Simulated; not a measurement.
# CsHgN3O6, PBE: a self-consistent calculation at fixed positions

Program: an electronic-structure code (development build), plane waves with its own PAW datasets. The cell is strained, with displaced atoms. It was generated, and needn't be a real material.

## Input

Lengths are in Å, energies in eV and positions fractional. Keys for the starting density, mixing and convergence are left out.

```yaml
crystal:
  lattice:
    - [5.723287, -0.197685, -0.058432]
    - [-0.197685, 5.425586, -0.179893]
    - [-0.058432, -0.179893, 5.473417]
  atoms:
    - { symbol: Cs, position: [0.004694, 0.989541, 0.989949] }
    - { symbol: Hg, position: [0.526765, 0.487158, 0.500525] }
    - { symbol: "N", position: [0.020589, 0.480945, 0.503803] }
    - { symbol: "N", position: [0.50467, 0.008495, 0.494718] }
    - { symbol: "N", position: [0.50407, 0.505874, 0.98421] }
    - { symbol: O, position: [0.001035, 0.217473, 0.49891] }
    - { symbol: O, position: [0.009559, 0.760506, 0.481856] }
    - { symbol: O, position: [0.49318, 0.021087, 0.25195] }
    - { symbol: O, position: [0.507744, 0.997938, 0.762109] }
    - { symbol: O, position: [0.227322, 0.480204, 0.997041] }
    - { symbol: O, position: [0.743699, 0.50227, 0.989603] }
kpoints:
  mp_grid: { grid: [3, 4, 4], shift: [0.0, 0.5, 0.5] }
magnetization:
  spin_polarized: false
scf:
  occupations: { method: fermi_dirac }
  lower_state_search: "off"
hamiltonian:
  pseudopotentials: { kind: paw }
  xc: pbe
basis:
  ecutwfc: 420
```

## Result

- Free energy: -24016.7189 eV per cell, -2183.3381 eV per atom (its zero depends on the PAW datasets)
- Energy extrapolated to zero smearing: -24016.4854 eV per cell
- Valence electrons: 80
- k-points at the start of the run: 24
- Spin: not polarised

Electrons near each atom are the smooth valence density's integral over a sphere (radii in Å: Cs 1.40, Hg 1.40, N 1.02, O 0.95). The spheres may overlap, only waves up to 11 Å⁻¹ are summed, and the values aren't ionic charges.

| Atom | Electrons |
|---|---|
| Cs 1 | 6.72 |
| Hg 2 | 18.45 |
| N 3 | 4.77 |
| N 4 | 5.08 |
| N 5 | 4.84 |
| O 6 | 5.52 |
| O 7 | 5.40 |
| O 8 | 5.64 |
| O 9 | 5.45 |
| O 10 | 5.36 |
| O 11 | 5.60 |

Long-wave Fourier components of the smooth valence density, as its integral over the cell times exp(-iG·r), in electrons:

| h k l | d, Å | Re | Im |
|---|---|---|---|
| 1 0 0 | 5.711 | -14.3 | 2.00 |
| 0 0 1 | 5.463 | -14.7 | 0.69 |
| 0 1 0 | 5.406 | -13.6 | -2.60 |
| 1 -1 0 | 4.075 | 7.29 | -3.86 |
| 1 0 -1 | 3.997 | 6.84 | -1.33 |
| 0 1 -1 | 3.979 | 5.24 | 2.47 |
| 1 0 1 | 3.900 | 5.26 | -2.38 |
| 1 1 0 | 3.792 | 6.17 | -0.39 |
| 0 1 1 | 3.720 | 4.37 | 0.84 |
| 1 -1 1 | 3.320 | -2.14 | 3.00 |
| 1 -1 -1 | 3.216 | 0.46 | 1.88 |
| 1 1 -1 | 3.212 | -3.81 | 0.02 |
| 1 1 1 | 3.027 | -2.06 | 0.92 |
| 2 0 0 | 2.856 | 30.9 | -7.31 |

This state isn't known to be the ground state.
